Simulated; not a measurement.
# Ag, a composed functional: a self-consistent calculation at fixed positions

Program: an electronic-structure code (development build), plane waves with its own PAW datasets. The system is an isolated atom, molecule or cluster in a periodic box.

## Input

Lengths are in Å, energies in eV and positions fractional. Keys for the starting density, mixing and convergence are left out.

```yaml
crystal:
  lattice:
    - [8.22174, 0.0, 0.0]
    - [0.0, 8.423051, 0.0]
    - [0.0, 0.0, 8.75724]
  atoms:
    - { symbol: Ag, position: [0.5, 0.5, 0.5], spin: 1.0 }
kpoints:
  mp_grid: { grid: [1, 1, 1], shift: [0.0, 0.0, 0.0] }
magnetization:
  spin_polarized: true
scf:
  occupations: { method: gaussian, width: 0.1165 }
hamiltonian:
  pseudopotentials: { kind: paw }
  xc: { exchange: { pbe: 0.14, b88: 0.86 }, correlation: pbe }
basis:
  ecutwfc: 420
```

## Result

- Free energy: -7603.9025 eV per cell, -7603.9025 eV per atom (its zero depends on the PAW datasets)
- Energy extrapolated to zero smearing: -7603.9025 eV per cell
- Valence electrons: 19
- k-points at the start of the run: 1
- Spin: collinear
- Total spin moment of the cell: about 1.0 μB

Electrons near each atom are the smooth valence density's integral over a sphere (radii in Å: Ag 1.40). The spheres may overlap, only waves up to 11 Å⁻¹ are summed, and the values aren't ionic charges. The spin moments are the program's own, from other spheres that don't overlap.

| Atom | Electrons | Spin moment, μB |
|---|---|---|
| Ag 1 | 17.80 | 0.99 |

Long-wave Fourier components of the smooth valence density, as its integral over the cell times exp(-iG·r), in electrons:

| h k l | d, Å | Re | Im |
|---|---|---|---|
| 0 0 1 | 8.757 | -18.0 | 0.00 |
| 0 1 0 | 8.423 | -17.9 | 0.00 |
| 1 0 0 | 8.222 | -17.8 | 0.00 |
| 0 1 1 | 6.071 | 17.0 | 0.00 |
| 0 1 -1 | 6.071 | 17.0 | 0.00 |
| 1 0 1 | 5.994 | 16.9 | 0.00 |
| 1 0 -1 | 5.994 | 16.9 | 0.00 |
| 1 1 0 | 5.883 | 16.9 | 0.00 |
| 1 -1 0 | 5.883 | 16.9 | 0.00 |
| 1 1 1 | 4.884 | -16.1 | 0.00 |
| 1 1 -1 | 4.884 | -16.1 | 0.00 |
| 1 -1 1 | 4.884 | -16.1 | 0.00 |
| 1 -1 -1 | 4.884 | -16.1 | 0.00 |
| 0 0 2 | 4.379 | 15.5 | 0.00 |

This state isn't known to be the ground state.
